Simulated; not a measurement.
# Se4As4I4, a composed functional: a self-consistent calculation at fixed positions

Program: an electronic-structure code (development build), plane waves with its own PAW datasets. The cell is a crystal's, with a point defect. It was generated, and needn't be a real material.

## Input

Lengths are in Å, energies in eV and positions fractional. Keys for the starting density, mixing and convergence are left out.

```yaml
crystal:
  lattice:
    - [9.071143, -0.092324, 0.139516]
    - [-0.043755, 4.117572, -0.018712]
    - [-0.523129, -0.036674, 9.706088]
  atoms:
    - { symbol: Se, position: [0.096161, 0.035956, 0.164982] }
    - { symbol: As, position: [0.40459, 0.550382, 0.316305] }
    - { symbol: Se, position: [0.912043, 0.955912, 0.813399] }
    - { symbol: Se, position: [0.59618, 0.488776, 0.669614] }
    - { symbol: I, position: [0.254302, 0.477311, 0.913792] }
    - { symbol: I, position: [0.226987, 0.992994, 0.566135] }
    - { symbol: I, position: [0.739822, 0.49543, 0.076729] }
    - { symbol: I, position: [0.776935, 0.990012, 0.433637] }
    - { symbol: Se, position: [0.351659, 0.146378, 0.147707] }
    - { symbol: As, position: [0.151277, 0.671802, 0.365108] }
    - { symbol: As, position: [0.650372, 0.843664, 0.879881] }
    - { symbol: As, position: [0.877871, 0.375127, 0.629962] }
kpoints:
  mp_grid: { grid: [2, 5, 2], shift: [0.0, 0.0, 0.5] }
magnetization:
  spin_polarized: false
scf:
  occupations: { method: fermi_dirac, width: 0.031 }
  lower_state_search: "off"
hamiltonian:
  pseudopotentials: { kind: paw }
  xc: { exchange: pbe, correlation: pbe }
basis:
  ecutwfc: 420
```

## Result

- Free energy: -71351.9804 eV per cell, -5945.9984 eV per atom (its zero depends on the PAW datasets)
- Energy extrapolated to zero smearing: -71351.9799 eV per cell
- Valence electrons: 192
- k-points at the start of the run: 10
- Spin: not polarised

Electrons near each atom are the smooth valence density's integral over a sphere (radii in Å: Se 1.40, As 1.40, I 1.40). The spheres may overlap, only waves up to 11 Å⁻¹ are summed, and the values aren't ionic charges.

| Atom | Electrons |
|---|---|
| Se 1 | 14.94 |
| As 2 | 13.98 |
| Se 3 | 14.92 |
| Se 4 | 14.85 |
| I 5 | 15.04 |
| I 6 | 15.13 |
| I 7 | 15.10 |
| I 8 | 15.09 |
| Se 9 | 14.98 |
| As 10 | 14.08 |
| As 11 | 13.86 |
| As 12 | 13.79 |

Long-wave Fourier components of the smooth valence density, as the integral over the cell of the density times exp(-iG·r), in electrons:

| h k l | d, Å | Re | Im |
|---|---|---|---|
| 0 0 1 | 9.713 | -0.51 | -0.63 |
| 1 0 0 | 9.064 | 5.83 | -2.50 |
| 1 0 -1 | 6.758 | 26.7 | -3.50 |
| 1 0 1 | 6.503 | -40.6 | 3.64 |
| 0 0 2 | 4.856 | -4.48 | -3.79 |
| 2 0 0 | 4.532 | -42.6 | -0.28 |
| 1 0 -2 | 4.351 | 0.46 | 5.22 |
| 1 0 2 | 4.213 | 3.42 | 4.44 |
| 2 0 -1 | 4.169 | -4.24 | -7.50 |
| 0 1 0 | 4.117 | 1.09 | 4.40 |
| 2 0 1 | 4.048 | 0.18 | 1.05 |
| 0 1 -1 | 3.802 | -2.11 | 0.00 |
| 0 1 1 | 3.779 | -5.11 | -8.35 |
| 1 -1 0 | 3.779 | 30.8 | -2.57 |

This state isn't known to be the ground state.
